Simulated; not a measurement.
# Rb2NaVCl6, r2SCAN0: a self-consistent calculation at fixed positions

Program: an electronic-structure code (development build), plane waves with its own PAW datasets. The cell is a known structure type with other elements put in, at an estimated volume. It was generated, and needn't be a real material.

## Input

Lengths are in Å, energies in eV and positions fractional. Keys for the starting density, mixing and convergence are left out.

```yaml
crystal:
  lattice:
    - [0.0, 5.226808, 5.226808]
    - [5.226808, 0.0, 5.226808]
    - [5.226808, 5.226808, 0.0]
  atoms:
    - { symbol: Rb, position: [0.25, 0.25, 0.25] }
    - { symbol: Rb, position: [0.75, 0.75, 0.75] }
    - { symbol: Na, position: [0.5, 0.5, 0.5] }
    - { symbol: V, position: [0.0, 0.0, 0.0] }
    - { symbol: Cl, position: [0.23135, 0.76865, 0.76865] }
    - { symbol: Cl, position: [0.76865, 0.23135, 0.76865] }
    - { symbol: Cl, position: [0.76865, 0.23135, 0.23135] }
    - { symbol: Cl, position: [0.23135, 0.76865, 0.23135] }
    - { symbol: Cl, position: [0.76865, 0.76865, 0.23135] }
    - { symbol: Cl, position: [0.23135, 0.23135, 0.76865] }
kpoints:
  mp_grid: { grid: [2, 2, 2], shift: [0, 0, 0] }
magnetization:
  spin_polarized: false
scf:
  occupations: { method: fermi_dirac }
hamiltonian:
  pseudopotentials: { kind: paw }
  xc: r2scan0
total_charge: -1
basis:
  ecutwfc: 500
```

## Result

The hybrid ran on the mesh above. Its free energy and density were then corrected to a 3×3×3 mesh, by adding the change that an r2SCAN run showed between the two meshes.

- Free energy: -17471.6805 eV per cell, -1747.1680 eV per atom (its zero depends on the PAW datasets)
- Valence electrons: 83
- k-points at the start of the run: 3
- Spin: not polarised

Electrons near each atom are the smooth valence density's integral over a sphere (radii in Å: Rb 1.40, Na 1.40, V 1.40, Cl 1.28). The spheres may overlap, only waves up to 11 Å⁻¹ are summed, and the values aren't ionic charges.

| Atom | Electrons |
|---|---|
| Rb 1 | 7.44 |
| Rb 2 | 7.44 |
| Na 3 | 8.24 |
| V 4 | 12.14 |
| Cl 5 | 6.29 |
| Cl 6 | 6.29 |
| Cl 7 | 6.29 |
| Cl 8 | 6.29 |
| Cl 9 | 6.29 |
| Cl 10 | 6.29 |

Long-wave Fourier components of the smooth valence density, as its integral over the cell times exp(-iG·r), in electrons:

| h k l | d, Å | Re | Im |
|---|---|---|---|
| 0 0 1 | 6.035 | 7.50 | 0.00 |
| 0 1 0 | 6.035 | 7.50 | 0.00 |
| 1 0 0 | 6.035 | 7.50 | 0.00 |
| 1 1 1 | 6.035 | 7.50 | 0.00 |
| 0 1 1 | 5.227 | 17.2 | 0.00 |
| 1 0 1 | 5.227 | 17.2 | 0.00 |
| 1 1 0 | 5.227 | 17.2 | 0.00 |
| 0 1 -1 | 3.696 | 18.3 | 0.00 |
| 1 0 -1 | 3.696 | 18.3 | 0.00 |
| 1 1 2 | 3.696 | 18.3 | 0.00 |
| 1 -1 0 | 3.696 | 18.3 | 0.00 |
| 1 2 1 | 3.696 | 18.3 | 0.00 |
| 2 1 1 | 3.696 | 18.3 | 0.00 |
| 0 1 2 | 3.152 | 0.97 | 0.00 |

This state isn't known to be the ground state.
